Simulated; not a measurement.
# AuGd2Si4Al6, r2SCAN +U: a self-consistent calculation at fixed positions

Program: an electronic-structure code (development build), plane waves with its own PAW datasets. The cell is a slab in vacuum. It was generated, and needn't be a real material.

## Input

Lengths are in Å, energies in eV and positions fractional. Keys for the starting density, mixing and convergence are left out.

```yaml
crystal:
  lattice:
    - [16.902439, 0.0, 0.0]
    - [0.410642, -4.0757, 0.0]
    - [0.0, 0.0, 14.894294]
  atoms:
    - { symbol: Au, position: [0.987725, 0.65544, 0.164947] }
    - { symbol: Gd, position: [0.307279, 0.503938, 0.031847] }
    - { symbol: Gd, position: [0.694424, 0.282287, 0.057019] }
    - { symbol: Si, position: [0.39514, 0.45419, 0.200651] }
    - { symbol: Si, position: [0.587045, 0.85013, 0.133804] }
    - { symbol: Si, position: [0.189462, 0.039015, 0.102528] }
    - { symbol: Si, position: [0.78866, 0.269356, 0.235756] }
    - { symbol: Al, position: [0.440448, 0.95495, 0.117875] }
    - { symbol: Al, position: [0.542307, 0.383611, 0.213968] }
    - { symbol: Al, position: [0.043664, 0.140137, 0.090871] }
    - { symbol: Al, position: [0.954246, 0.672443, 0.005965] }
    - { symbol: Al, position: [0.141495, 0.587469, 0.176476] }
    - { symbol: Al, position: [0.839002, 0.732166, 0.164477] }
kpoints:
  mp_grid: { grid: [1, 5, 1], shift: [0.5, 0.5, 0.0] }
magnetization:
  spin_polarized: false
scf:
  occupations: { method: fermi_dirac }
hamiltonian:
  pseudopotentials: { kind: paw }
  xc: r2scan
  hubbard:
    projectors: all-electron-ortho-atomic
    sites: [{ species: Gd, l: f, u: 3.58, j: 0.71 }]
basis:
  ecutwfc: 500
```

## Result

- Free energy: -37633.0204 eV per cell, -2894.8477 eV per atom (its zero depends on the PAW datasets)
- Energy extrapolated to zero smearing: -37632.8611 eV per cell
- Valence electrons: 89
- k-points at the start of the run: 3
- Spin: not polarised

Electrons near each atom are the smooth valence density's integral over a sphere (radii in Å: Au 1.40, Gd 1.40, Si 1.40, Al 1.40). The spheres may overlap, only waves up to 11 Å⁻¹ are summed, and the values aren't ionic charges.

| Atom | Electrons |
|---|---|
| Au 1 | 18.08 |
| Gd 2 | 15.89 |
| Gd 3 | 15.88 |
| Si 4 | 3.22 |
| Si 5 | 3.37 |
| Si 6 | 3.36 |
| Si 7 | 3.02 |
| Al 8 | 2.09 |
| Al 9 | 2.01 |
| Al 10 | 2.17 |
| Al 11 | 1.85 |
| Al 12 | 2.05 |
| Al 13 | 2.12 |

Eigenvalues of the Hubbard occupation matrices (for one spin):

- Gd 2 4f: 0.00 0.00 0.00 0.97 0.98 0.99 0.99
- Gd 3 4f: 0.00 0.00 0.00 0.97 0.99 0.99 0.99

Long-wave Fourier components of the smooth valence density, as its integral over the cell times exp(-iG·r), in electrons:

| h k l | d, Å | Re | Im |
|---|---|---|---|
| 1 0 0 | 16.817 | 5.89 | 1.28 |
| 0 0 1 | 14.894 | 60.5 | -49.7 |
| 1 0 1 | 11.150 | 4.07 | -10.9 |
| 1 0 -1 | 11.150 | -4.30 | 6.96 |
| 2 0 0 | 8.409 | -3.99 | 2.92 |
| 0 0 2 | 7.447 | 12.1 | -50.9 |
| 2 0 1 | 7.322 | -9.78 | -7.79 |
| 2 0 -1 | 7.322 | -11.8 | 8.87 |
| 1 0 2 | 6.809 | -9.65 | -13.0 |
| 1 0 -2 | 6.809 | -14.8 | 1.67 |
| 3 0 0 | 5.606 | 35.6 | 1.71 |
| 2 0 2 | 5.575 | -26.7 | -5.34 |
| 2 0 -2 | 5.575 | -21.1 | 2.50 |
| 3 0 1 | 5.247 | 29.4 | -11.9 |

This state isn't known to be the ground state.
